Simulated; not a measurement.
# Rh3BNd, PBE: a self-consistent calculation at fixed positions

Program: an electronic-structure code (development build), plane waves with its own PAW datasets. The cell is a known structure type with other elements put in, then strained and with its atoms displaced. It was generated, and needn't be a real material.

## Input

Lengths are in Å, energies in eV and positions fractional. Keys for the starting density, mixing and convergence are left out.

```yaml
crystal:
  lattice:
    - [3.899845, -0.090082, 0.014538]
    - [-0.090082, 3.951324, -0.057174]
    - [0.018395, -0.072346, 4.814796]
  atoms:
    - { symbol: Rh, position: [0.548998, 0.501266, 0.087695] }
    - { symbol: B, position: [0.510003, 0.490048, 0.669502] }
    - { symbol: Rh, position: [0.981124, 0.526928, 0.5392] }
    - { symbol: Rh, position: [0.537599, 0.980985, 0.477392] }
    - { symbol: Nd, position: [0.00824, 0.98715, 0.052414] }
kpoints:
  mp_grid: { grid: [5, 5, 4], shift: [0.0, 0.5, 0.5] }
magnetization:
  spin_polarized: false
scf:
  occupations: { method: methfessel_paxton, width: 0.0247 }
  lower_state_search: "off"
hamiltonian:
  pseudopotentials: { kind: paw }
  xc: pbe
basis:
  ecutwfc: 420
```

## Result

- Free energy: -26696.1097 eV per cell, -5339.2219 eV per atom (its zero depends on the PAW datasets)
- Energy extrapolated to zero smearing: -26696.1094 eV per cell
- Valence electrons: 68
- k-points at the start of the run: 50
- Spin: not polarised

Electrons near each atom are the smooth valence density's integral over a sphere (radii in Å: Rh 1.40, B 1.15, Nd 1.40). The spheres may overlap, only waves up to 11 Å⁻¹ are summed, and the values aren't ionic charges.

| Atom | Electrons |
|---|---|
| Rh 1 | 16.61 |
| B 2 | 3.33 |
| Rh 3 | 16.62 |
| Rh 4 | 16.55 |
| Nd 5 | 11.81 |

Long-wave Fourier components of the smooth valence density, as its integral over the cell times exp(-iG·r), in electrons:

| h k l | d, Å | Re | Im |
|---|---|---|---|
| 0 0 1 | 4.813 | -7.11 | -7.25 |
| 0 1 0 | 3.947 | -5.97 | 4.41 |
| 1 0 0 | 3.897 | -5.15 | 8.10 |
| 0 1 -1 | 3.097 | -2.69 | -0.49 |
| 1 0 1 | 3.038 | -0.34 | 4.80 |
| 1 0 -1 | 3.019 | -3.50 | -7.38 |
| 0 1 1 | 3.009 | -2.64 | -4.25 |
| 1 -1 0 | 2.839 | -2.34 | -3.33 |
| 1 1 0 | 2.712 | -3.37 | -1.26 |
| 1 -1 1 | 2.473 | 27.3 | -9.42 |
| 1 -1 -1 | 2.418 | 27.4 | 2.60 |
| 0 0 2 | 2.407 | 22.8 | -12.9 |
| 1 1 -1 | 2.378 | 28.5 | 2.29 |
| 1 1 1 | 2.347 | 25.5 | -9.09 |

This state isn't known to be the ground state.
